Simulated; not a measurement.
# Tb3Mn3SiGa2, r2SCAN: a self-consistent calculation at fixed positions

Program: an electronic-structure code (development build), plane waves with its own PAW datasets. The cell is strained, with displaced atoms. It was generated, and needn't be a real material.

## Input

Lengths are in Å, energies in eV and positions fractional. Keys for the starting density, mixing and convergence are left out.

```yaml
crystal:
  lattice:
    - [6.885589, 0.011149, -0.014725]
    - [-3.433139, 6.101889, -0.059014]
    - [-0.009004, -0.046864, 4.349874]
  atoms:
    - { symbol: Tb, position: [0.572615, 0.003824, 0.509414], spin: 6.0 }
    - { symbol: Tb, position: [0.416062, 0.440119, 0.497184], spin: -6.0 }
    - { symbol: Tb, position: [0.993475, 0.575588, 0.498499], spin: 6.0 }
    - { symbol: Mn, position: [0.245055, 0.001945, 0.007169], spin: -4.5 }
    - { symbol: Mn, position: [0.77367, 0.774507, 0.988353], spin: 4.5 }
    - { symbol: Mn, position: [0.996183, 0.234176, 0.988477], spin: -4.5 }
    - { symbol: Si, position: [0.014066, 0.006015, 0.495829] }
    - { symbol: Ga, position: [0.330285, 0.658405, 0.017256] }
    - { symbol: Ga, position: [0.678757, 0.351757, 0.024351] }
kpoints:
  mp_grid: { grid: [3, 3, 4], shift: [0.0, 0.0, 0.5] }
magnetization:
  spin_polarized: true
scf:
  occupations: { method: fermi_dirac }
hamiltonian:
  pseudopotentials: { kind: paw }
  xc: r2scan
basis:
  ecutwfc: 500
```

## Result

- Free energy: -49806.6112 eV per cell, -5534.0679 eV per atom (its zero depends on the PAW datasets)
- Energy extrapolated to zero smearing: -49806.5229 eV per cell
- Valence electrons: 132
- k-points at the start of the run: 18
- Spin: collinear
- Total spin moment of the cell: about 2.1 μB

Electrons near each atom are the smooth valence density's integral over a sphere (radii in Å: Tb 1.40, Mn 1.40, Si 1.40, Ga 1.40). The spheres may overlap, only waves up to 11 Å⁻¹ are summed, and the values aren't ionic charges. The spin moments are the program's own, from other spheres that don't overlap.

| Atom | Electrons | Spin moment, μB |
|---|---|---|
| Tb 1 | 16.73 | 6.04 |
| Tb 2 | 16.73 | -6.05 |
| Tb 3 | 16.75 | 6.06 |
| Mn 4 | 14.10 | -3.94 |
| Mn 5 | 14.10 | 3.96 |
| Mn 6 | 14.11 | -3.92 |
| Si 7 | 3.35 | 0.01 |
| Ga 8 | 12.31 | 0.01 |
| Ga 9 | 12.29 | 0.02 |

Long-wave Fourier components of the smooth valence density, as its integral over the cell times exp(-iG·r), in electrons:

| h k l | d, Å | Re | Im |
|---|---|---|---|
| 0 1 0 | 6.106 | -7.00 | 1.12 |
| 1 0 0 | 6.006 | -4.37 | -0.16 |
| 1 -1 0 | 5.990 | -5.86 | 1.09 |
| 0 0 1 | 4.349 | 12.8 | -1.20 |
| 0 1 -1 | 3.579 | 12.3 | -2.89 |
| 1 0 -1 | 3.547 | 13.8 | -0.70 |
| 1 -1 1 | 3.531 | 9.83 | 0.39 |
| 1 1 0 | 3.509 | -2.89 | 0.91 |
| 1 -1 -1 | 3.508 | 14.0 | -2.07 |
| 0 1 1 | 3.507 | 11.5 | 1.60 |
| 1 -2 0 | 3.499 | -4.56 | -0.99 |
| 1 0 1 | 3.499 | 11.0 | 2.20 |
| 2 -1 0 | 3.443 | -0.33 | -3.89 |
| 0 2 0 | 3.053 | 11.7 | -0.88 |

This state isn't known to be the ground state. An open f shell has many self-consistent states, and a run often ends in a higher one.
